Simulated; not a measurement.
# F6CrI, r2SCAN with spin-orbit coupling: a self-consistent calculation at fixed positions

Program: an electronic-structure code (development build), plane waves with its own PAW datasets. The cell is a known structure type with other elements put in, then strained and with its atoms displaced. It was generated, and needn't be a real material.

## Input

Lengths are in Å, energies in eV and positions fractional. Keys for the starting density, mixing and convergence are left out.

```yaml
crystal:
  lattice:
    - [5.21477, -0.264833, 0.045307]
    - [-2.836737, 4.517191, -0.015713]
    - [0.194913, -2.915749, 4.974923]
  atoms:
    - { symbol: F, position: [0.245308, 0.897569, 0.79688] }
    - { symbol: F, position: [0.934067, 0.178049, 0.778274] }
    - { symbol: F, position: [0.619049, 0.565068, 0.783932] }
    - { symbol: F, position: [0.756397, 0.13404, 0.205088] }
    - { symbol: F, position: [0.04995, 0.790243, 0.213058] }
    - { symbol: F, position: [0.42737, 0.486408, 0.210469] }
    - { symbol: Cr, position: [0.006054, 0.998913, 0.009945], spin: 3, spin_axis: [0.75015, 0.53586, 0.38746] }
    - { symbol: I, position: [0.54198, 0.05669, 0.521459] }
kpoints:
  mp_grid: { grid: [4, 5, 4], shift: [0.5, 0.5, 0.5] }
magnetization:
  noncollinear: true
  spin_orbit: true
scf:
  occupations: { method: cold, width: 0.0849 }
hamiltonian:
  pseudopotentials: { kind: paw_fr }
  xc: r2scan
basis:
  ecutwfc: 500
```

## Result

- Free energy: -15753.3530 eV per cell, -1969.1691 eV per atom (its zero depends on the PAW datasets)
- Energy extrapolated to zero smearing: -15753.3530 eV per cell
- Valence electrons: 73
- k-points at the start of the run: 80
- Spin: spinor wavefunctions
- Total spin moment of the cell: about (3.5, 2.5, 1.8) μB

Electrons near each atom are the smooth valence density's integral over a sphere (radii in Å: F 0.96, Cr 1.40, I 1.40). The spheres may overlap, only waves up to 11 Å⁻¹ are summed, and the values aren't ionic charges. The spin moments are the program's own, under a smooth weight round each atom that overlaps its neighbours', so an atom can show some of a neighbour's spin and they needn't add up to the total.

| Atom | Electrons | Spin moment (x, y, z), μB |
|---|---|---|
| F 1 | 6.76 | 0.23, 0.17, 0.11 |
| F 2 | 6.68 | 0.17, 0.13, 0.10 |
| F 3 | 6.75 | 0.27, 0.18, 0.14 |
| F 4 | 6.73 | 0.20, 0.15, 0.09 |
| F 5 | 6.67 | 0.15, 0.12, 0.09 |
| F 6 | 6.68 | 0.18, 0.12, 0.09 |
| Cr 7 | 14.00 | 2.01, 1.44, 1.04 |
| I 8 | 14.66 | 0.50, 0.37, 0.25 |

Long-wave Fourier components of the smooth valence density, as its integral over the cell times exp(-iG·r), in electrons:

| h k l | d, Å | Re | Im |
|---|---|---|---|
| 0 0 1 | 4.979 | 7.57 | 1.09 |
| 1 -1 0 | 4.449 | 2.06 | -2.26 |
| 0 1 -1 | 4.187 | -0.94 | 1.60 |
| 1 0 0 | 4.128 | 0.93 | 4.76 |
| 1 -1 1 | 3.990 | 23.7 | -0.59 |
| 0 1 0 | 3.777 | 22.5 | -2.46 |
| 1 0 -1 | 3.684 | 21.0 | -1.84 |
| 1 -1 -1 | 2.900 | 17.8 | 0.58 |
| 1 0 1 | 2.836 | 18.2 | -3.79 |
| 0 1 -2 | 2.832 | 18.5 | -1.81 |
| 1 -2 1 | 2.659 | 6.64 | 1.46 |
| 2 -1 0 | 2.597 | -0.31 | -2.14 |
| 1 -1 2 | 2.534 | -1.53 | 0.52 |
| 0 0 2 | 2.490 | -9.51 | -3.96 |

This state isn't known to be the ground state.
